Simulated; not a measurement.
# Cl2Sm2O2, LDA with spin-orbit coupling: a self-consistent calculation at fixed positions

Program: an electronic-structure code (development build), plane waves with its own PAW datasets. The cell is a known structure type with other elements put in, at an estimated volume. It was generated, and needn't be a real material.

## Input

Lengths are in Å, energies in eV and positions fractional. Keys for the starting density, mixing and convergence are left out.

```yaml
crystal:
  lattice:
    - [4.01818601, 0.0, 0.0]
    - [0.0, 4.01818601, 0.0]
    - [0.0, 0.0, 6.73906097]
  atoms:
    - { symbol: Cl, position: [0.25, 0.25, 0.6299] }
    - { symbol: Cl, position: [0.75, 0.75, 0.3701] }
    - { symbol: Sm, position: [0.25, 0.25, 0.17482], spin: 5, spin_axis: [1.0, 0.0, 0.0] }
    - { symbol: Sm, position: [0.75, 0.75, 0.82518], spin: 5, spin_axis: [1.0, 0.0, 0.0] }
    - { symbol: O, position: [0.25, 0.75, 0.0] }
    - { symbol: O, position: [0.75, 0.25, 0.0] }
kpoints:
  mp_grid: { grid: [5, 5, 3], shift: [0.0, 0.0, 0.0] }
magnetization:
  noncollinear: true
  spin_orbit: true
scf:
  occupations: { method: fermi_dirac }
hamiltonian:
  pseudopotentials: { kind: paw_fr }
  xc: lda
basis:
  ecutwfc: 420
```

## Result

- Free energy: -19324.2298 eV per cell, -3220.7050 eV per atom (its zero depends on the PAW datasets)
- Energy extrapolated to zero smearing: -19323.9870 eV per cell
- Valence electrons: 58
- k-points at the start of the run: 18
- Spin: spinor wavefunctions
- Total spin moment of the cell: about (9.9, 0.0, 0.0) μB

Electrons near each atom are the smooth valence density's integral over a sphere (radii in Å: Cl 1.28, Sm 1.40, O 0.95). The spheres may overlap, only waves up to 11 Å⁻¹ are summed, and the values aren't ionic charges. The spin moments are the program's own, under a smooth weight round each atom that overlaps its neighbours', so an atom can show some of a neighbour's spin and they needn't add up to the total.

| Atom | Electrons | Spin moment (x, y, z), μB |
|---|---|---|
| Cl 1 | 6.20 | -0.02, 0.00, 0.00 |
| Cl 2 | 6.20 | -0.02, 0.00, 0.00 |
| Sm 3 | 13.69 | 4.82, 0.00, 0.00 |
| Sm 4 | 13.69 | 4.82, 0.00, 0.00 |
| O 5 | 5.65 | -0.01, 0.00, 0.00 |
| O 6 | 5.65 | -0.01, 0.00, 0.00 |

Long-wave Fourier components of the smooth valence density, as its integral over the cell times exp(-iG·r), in electrons:

| h k l | d, Å | Re | Im |
|---|---|---|---|
| 0 0 1 | 6.739 | 15.6 | 0.00 |
| 0 1 1 | 3.451 | -11.3 | 0.00 |
| 0 1 -1 | 3.451 | 11.3 | 0.00 |
| 1 0 1 | 3.451 | -11.3 | 0.00 |
| 1 0 -1 | 3.451 | 11.3 | 0.00 |
| 0 0 2 | 3.369 | -2.01 | 0.00 |
| 1 1 0 | 2.841 | -14.2 | 0.00 |
| 1 -1 0 | 2.841 | 14.2 | 0.00 |
| 1 1 1 | 2.618 | 5.19 | 0.00 |
| 1 1 -1 | 2.618 | 5.19 | 0.00 |
| 1 -1 1 | 2.618 | -5.19 | 0.00 |
| 1 -1 -1 | 2.618 | -5.19 | 0.00 |
| 0 1 2 | 2.582 | -17.4 | 0.00 |
| 0 1 -2 | 2.582 | 17.4 | 0.00 |

This state isn't known to be the ground state. An open f shell has many self-consistent states, and a run often ends in a higher one.
